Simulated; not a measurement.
# O6Ba2MoCo, PBE: a self-consistent calculation at fixed positions

Program: an electronic-structure code (development build), plane waves with its own PAW datasets. The cell is a slab in vacuum. It was generated, and needn't be a real material.

## Input

Lengths are in Å, energies in eV and positions fractional. Keys for the starting density, mixing and convergence are left out.

```yaml
crystal:
  lattice:
    - [9.945414, 0.0, 0.0]
    - [1.650727, -5.476106, 0.0]
    - [0.0, 0.0, 13.159587]
  atoms:
    - { symbol: O, position: [0.529694, 0.455289, 0.112082] }
    - { symbol: O, position: [0.534768, 0.904439, 0.12044] }
    - { symbol: O, position: [0.812012, 0.764517, 0.035483] }
    - { symbol: O, position: [0.81285, 0.285346, 0.028748] }
    - { symbol: O, position: [0.02828, 0.910136, 0.117308] }
    - { symbol: O, position: [0.306918, 0.264865, 0.021689] }
    - { symbol: Ba, position: [0.339849, 0.77113, 0.030333] }
    - { symbol: Ba, position: [0.031975, 0.432926, 0.126272] }
    - { symbol: Mo, position: [0.687444, 0.629364, 0.057821] }
    - { symbol: Co, position: [0.391929, 0.242626, 0.161183] }
kpoints:
  mp_grid: { grid: [2, 4, 1], shift: [0.0, 0.5, 0.0] }
magnetization:
  spin_polarized: false
scf:
  occupations: { method: fermi_dirac }
  lower_state_search: "off"
hamiltonian:
  pseudopotentials: { kind: paw }
  xc: pbe
basis:
  ecutwfc: 420
```

## Result

- Free energy: -25378.9809 eV per cell, -2537.8981 eV per atom (its zero depends on the PAW datasets)
- Energy extrapolated to zero smearing: -25378.7172 eV per cell
- Valence electrons: 87
- k-points at the start of the run: 4
- Spin: not polarised

Electrons near each atom are the smooth valence density's integral over a sphere (radii in Å: O 0.95, Ba 1.40, Mo 1.40, Co 1.39). The spheres may overlap, only waves up to 11 Å⁻¹ are summed, and the values aren't ionic charges.

| Atom | Electrons |
|---|---|
| O 1 | 5.50 |
| O 2 | 5.55 |
| O 3 | 5.75 |
| O 4 | 5.42 |
| O 5 | 5.34 |
| O 6 | 5.45 |
| Ba 7 | 7.40 |
| Ba 8 | 7.32 |
| Mo 9 | 13.31 |
| Co 10 | 16.16 |

Long-wave Fourier components of the smooth valence density, as its integral over the cell times exp(-iG·r), in electrons:

| h k l | d, Å | Re | Im |
|---|---|---|---|
| 0 0 1 | 13.160 | 68.0 | -42.4 |
| 1 0 0 | 9.522 | -17.1 | -0.50 |
| 1 0 1 | 7.714 | -16.2 | 14.3 |
| 1 0 -1 | 7.714 | -6.94 | -6.99 |
| 0 0 2 | 6.580 | 27.1 | -56.0 |
| 1 1 0 | 5.479 | -15.5 | -2.13 |
| 0 1 0 | 5.476 | -9.24 | -4.15 |
| 1 0 2 | 5.413 | -1.59 | 23.3 |
| 1 0 -2 | 5.413 | 1.34 | -1.39 |
| 1 1 1 | 5.059 | -4.96 | 4.63 |
| 1 1 -1 | 5.059 | -14.6 | -16.6 |
| 0 1 1 | 5.056 | -15.9 | 4.71 |
| 0 1 -1 | 5.056 | -0.51 | -1.79 |
| 2 0 0 | 4.761 | 2.04 | 15.1 |

This state isn't known to be the ground state.
